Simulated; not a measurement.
# Sn2Pd2Li2Mg2, r2SCAN: a self-consistent calculation at fixed positions

Program: an electronic-structure code (development build), plane waves with its own PAW datasets. The cell is a crystal's, with a point defect. It was generated, and needn't be a real material.

## Input

Lengths are in Å, energies in eV and positions fractional. Keys for the starting density, mixing and convergence are left out.

```yaml
crystal:
  lattice:
    - [-3.260703, 6.452542, 3.253581]
    - [3.206491, -0.010976, 3.221322]
    - [3.225947, 3.224109, -0.030432]
  atoms:
    - { symbol: Sn, position: [0.936401, 0.917718, 0.088699] }
    - { symbol: Sn, position: [0.501156, 0.46059, 0.048478] }
    - { symbol: Pd, position: [0.358635, 0.151351, 0.711868] }
    - { symbol: Li, position: [0.884277, 0.724181, 0.762271] }
    - { symbol: Mg, position: [0.268371, 0.784693, 0.525879] }
    - { symbol: Mg, position: [0.752495, 0.310705, 0.484343] }
    - { symbol: Pd, position: [0.135714, 0.430387, 0.190115] }
    - { symbol: Li, position: [0.651002, 0.957973, 0.237194] }
kpoints:
  mp_grid: { grid: [3, 5, 5], shift: [0.0, 0.0, 0.0] }
magnetization:
  spin_polarized: false
scf:
  occupations: { method: fermi_dirac, width: 0.0385 }
  lower_state_search: "off"
hamiltonian:
  pseudopotentials: { kind: paw }
  xc: r2scan
basis:
  ecutwfc: 500
```

## Result

- Free energy: -30313.1166 eV per cell, -3789.1396 eV per atom (its zero depends on the PAW datasets)
- Energy extrapolated to zero smearing: -30313.1089 eV per cell
- Valence electrons: 90
- k-points at the start of the run: 38
- Spin: not polarised

Electrons near each atom are the smooth valence density's integral over a sphere (radii in Å: Sn 1.40, Pd 1.40, Li 1.40, Mg 1.40). The spheres may overlap, only waves up to 11 Å⁻¹ are summed, and the values aren't ionic charges.

| Atom | Electrons |
|---|---|
| Sn 1 | 12.52 |
| Sn 2 | 12.40 |
| Pd 3 | 17.40 |
| Li 4 | 3.22 |
| Mg 5 | 9.17 |
| Mg 6 | 9.04 |
| Pd 7 | 17.33 |
| Li 8 | 3.30 |

Long-wave Fourier components of the smooth valence density, as the integral over the cell of the density times exp(-iG·r), in electrons:

| h k l | d, Å | Re | Im |
|---|---|---|---|
| 1 0 0 | 7.499 | -0.99 | -16.5 |
| 1 0 1 | 3.902 | 9.78 | -13.9 |
| 0 1 0 | 3.900 | -4.97 | -11.6 |
| 0 1 1 | 3.877 | -3.18 | 18.2 |
| 0 0 1 | 3.755 | 4.17 | -6.92 |
| 2 0 0 | 3.750 | -3.98 | 8.79 |
| 1 -1 0 | 3.725 | 4.20 | -6.96 |
| 1 1 1 | 3.708 | 7.09 | 9.18 |
| 1 1 0 | 3.244 | 0.66 | 12.1 |
| 1 -1 -1 | 3.229 | 2.53 | 7.16 |
| 2 0 1 | 3.228 | 3.76 | -10.4 |
| 1 0 -1 | 2.991 | -0.55 | 15.4 |
| 2 -1 0 | 2.962 | -1.09 | 17.3 |
| 2 1 1 | 2.955 | -3.40 | 16.3 |

This state isn't known to be the ground state.
